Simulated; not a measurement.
# Mo2Zn2O8, r2SCAN: a self-consistent calculation at fixed positions

Program: an electronic-structure code (development build), plane waves with its own PAW datasets. The cell is a known structure type with other elements put in, at an estimated volume. It was generated, and needn't be a real material.

## Input

Lengths are in Å, energies in eV and positions fractional. Keys for the starting density, mixing and convergence are left out.

```yaml
crystal:
  lattice:
    - [4.733807, 0.0, 0.0]
    - [0.0, 5.776508, 0.0]
    - [-0.04541, 0.0, 4.993771]
  atoms:
    - { symbol: Mo, position: [0.0, 0.185, 0.25] }
    - { symbol: Mo, position: [0.0, 0.815, 0.75] }
    - { symbol: Zn, position: [0.5, 0.67338, 0.25] }
    - { symbol: Zn, position: [0.5, 0.32662, 0.75] }
    - { symbol: O, position: [0.2179, 0.8928, 0.0646] }
    - { symbol: O, position: [0.7821, 0.8928, 0.4354] }
    - { symbol: O, position: [0.7821, 0.1072, 0.9354] }
    - { symbol: O, position: [0.2179, 0.1072, 0.5646] }
    - { symbol: O, position: [0.2551, 0.3772, 0.1021] }
    - { symbol: O, position: [0.7449, 0.3772, 0.3979] }
    - { symbol: O, position: [0.7449, 0.6228, 0.8979] }
    - { symbol: O, position: [0.2551, 0.6228, 0.6021] }
kpoints:
  mp_grid: { grid: [4, 3, 4], shift: [0.0, 0.0, 0.5] }
magnetization:
  spin_polarized: false
scf:
  occupations: { method: fermi_dirac }
  lower_state_search: "off"
hamiltonian:
  pseudopotentials: { kind: paw }
  xc: r2scan
basis:
  ecutwfc: 500
```

## Result

- Free energy: -21137.9589 eV per cell, -1761.4966 eV per atom (its zero depends on the PAW datasets)
- Energy extrapolated to zero smearing: -21137.9589 eV per cell
- Valence electrons: 100
- k-points at the start of the run: 16
- Spin: not polarised

Electrons near each atom are the smooth valence density's integral over a sphere (radii in Å: Mo 1.40, Zn 1.40, O 0.95). The spheres may overlap, only waves up to 11 Å⁻¹ are summed, and the values aren't ionic charges.

| Atom | Electrons |
|---|---|
| Mo 1 | 13.60 |
| Mo 2 | 13.60 |
| Zn 3 | 11.32 |
| Zn 4 | 11.32 |
| O 5 | 5.75 |
| O 6 | 5.75 |
| O 7 | 5.75 |
| O 8 | 5.75 |
| O 9 | 5.75 |
| O 10 | 5.75 |
| O 11 | 5.75 |
| O 12 | 5.75 |

Long-wave Fourier components of the smooth valence density, as its integral over the cell times exp(-iG·r), in electrons:

| h k l | d, Å | Re | Im |
|---|---|---|---|
| 0 1 0 | 5.777 | 0.76 | 0.00 |
| 1 0 0 | 4.734 | 4.33 | 0.00 |
| 0 1 1 | 3.778 | -3.55 | 0.00 |
| 0 1 -1 | 3.778 | 3.55 | 0.00 |
| 1 1 0 | 3.661 | 18.9 | 0.00 |
| 1 -1 0 | 3.661 | 18.9 | 0.00 |
| 1 1 -1 | 2.963 | 27.1 | 0.00 |
| 1 -1 -1 | 2.963 | -27.1 | 0.00 |
| 1 1 1 | 2.943 | -26.8 | 0.00 |
| 1 -1 1 | 2.943 | 26.8 | 0.00 |
| 0 2 0 | 2.888 | -14.9 | 0.00 |
| 0 2 1 | 2.500 | -5.96 | 0.00 |
| 0 2 -1 | 2.500 | 5.96 | 0.00 |
| 0 0 2 | 2.497 | -12.1 | 0.00 |

This state isn't known to be the ground state.
